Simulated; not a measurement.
# F6H2K6C2, r2SCAN: a self-consistent calculation at fixed positions

Program: an electronic-structure code (development build), plane waves with its own PAW datasets. The cell is a known structure type with other elements put in, at an estimated volume. It was generated, and needn't be a real material.

## Input

Lengths are in Å, energies in eV and positions fractional. Keys for the starting density, mixing and convergence are left out.

```yaml
crystal:
  lattice:
    - [3.759619, 2.170616, 5.538425]
    - [-3.759619, 2.170616, 5.538425]
    - [0.0, -4.341232, 5.538425]
  atoms:
    - { symbol: F, position: [0.9237, 0.75, 0.5763] }
    - { symbol: F, position: [0.5763, 0.9237, 0.75] }
    - { symbol: F, position: [0.75, 0.5763, 0.9237] }
    - { symbol: F, position: [0.0763, 0.25, 0.4237] }
    - { symbol: F, position: [0.4237, 0.0763, 0.25] }
    - { symbol: F, position: [0.25, 0.4237, 0.0763] }
    - { symbol: H, position: [0.0, 0.0, 0.0] }
    - { symbol: H, position: [0.5, 0.5, 0.5] }
    - { symbol: K, position: [0.3169, 0.75, 0.1831] }
    - { symbol: K, position: [0.1831, 0.3169, 0.75] }
    - { symbol: K, position: [0.75, 0.1831, 0.3169] }
    - { symbol: K, position: [0.6831, 0.25, 0.8169] }
    - { symbol: K, position: [0.8169, 0.6831, 0.25] }
    - { symbol: K, position: [0.25, 0.8169, 0.6831] }
    - { symbol: C, position: [0.75, 0.75, 0.75] }
    - { symbol: C, position: [0.25, 0.25, 0.25] }
kpoints:
  mp_grid: { grid: [3, 3, 3], shift: [0.0, 0.0, 0.0] }
magnetization:
  spin_polarized: false
scf:
  occupations: { method: tetrahedron }
  lower_state_search: "off"
hamiltonian:
  pseudopotentials: { kind: paw }
  xc: r2scan
basis:
  ecutwfc: 500
```

## Result

- Free energy: -14636.7472 eV per cell, -914.7967 eV per atom (its zero depends on the PAW datasets)
- Valence electrons: 106
- k-points at the start of the run: 6
- Spin: not polarised

Electrons near each atom are the smooth valence density's integral over a sphere (radii in Å: F 0.96, H 0.66, K 1.40, C 1.06). The spheres may overlap, only waves up to 11 Å⁻¹ are summed, and the values aren't ionic charges.

| Atom | Electrons |
|---|---|
| F 1 | 6.95 |
| F 2 | 6.95 |
| F 3 | 6.95 |
| F 4 | 6.95 |
| F 5 | 6.95 |
| F 6 | 6.95 |
| H 7 | 0.65 |
| H 8 | 0.65 |
| K 9 | 7.87 |
| K 10 | 7.87 |
| K 11 | 7.87 |
| K 12 | 7.87 |
| K 13 | 7.87 |
| K 14 | 7.87 |
| C 15 | 6.00 |
| C 16 | 6.00 |

Long-wave Fourier components of the smooth valence density, as its integral over the cell times exp(-iG·r), in electrons:

| h k l | d, Å | Re | Im |
|---|---|---|---|
| 0 1 1 | 5.125 | -17.3 | 0.00 |
| 1 1 0 | 5.125 | -17.3 | 0.00 |
| 1 0 1 | 5.125 | -17.3 | 0.00 |
| 1 -1 0 | 3.760 | -1.90 | 0.00 |
| 0 1 -1 | 3.760 | -1.90 | 0.00 |
| 1 0 -1 | 3.760 | -1.90 | 0.00 |
| 1 2 1 | 3.502 | 19.2 | 0.00 |
| 1 1 2 | 3.502 | 19.2 | 0.00 |
| 2 1 1 | 3.502 | 19.2 | 0.00 |
| 0 2 1 | 3.111 | -5.70 | 0.00 |
| 0 1 2 | 3.111 | 5.70 | 0.00 |
| 1 2 0 | 3.111 | 5.70 | 0.00 |
| 2 1 0 | 3.111 | -5.70 | 0.00 |
| 1 0 2 | 3.111 | -5.70 | 0.00 |

This state isn't known to be the ground state.
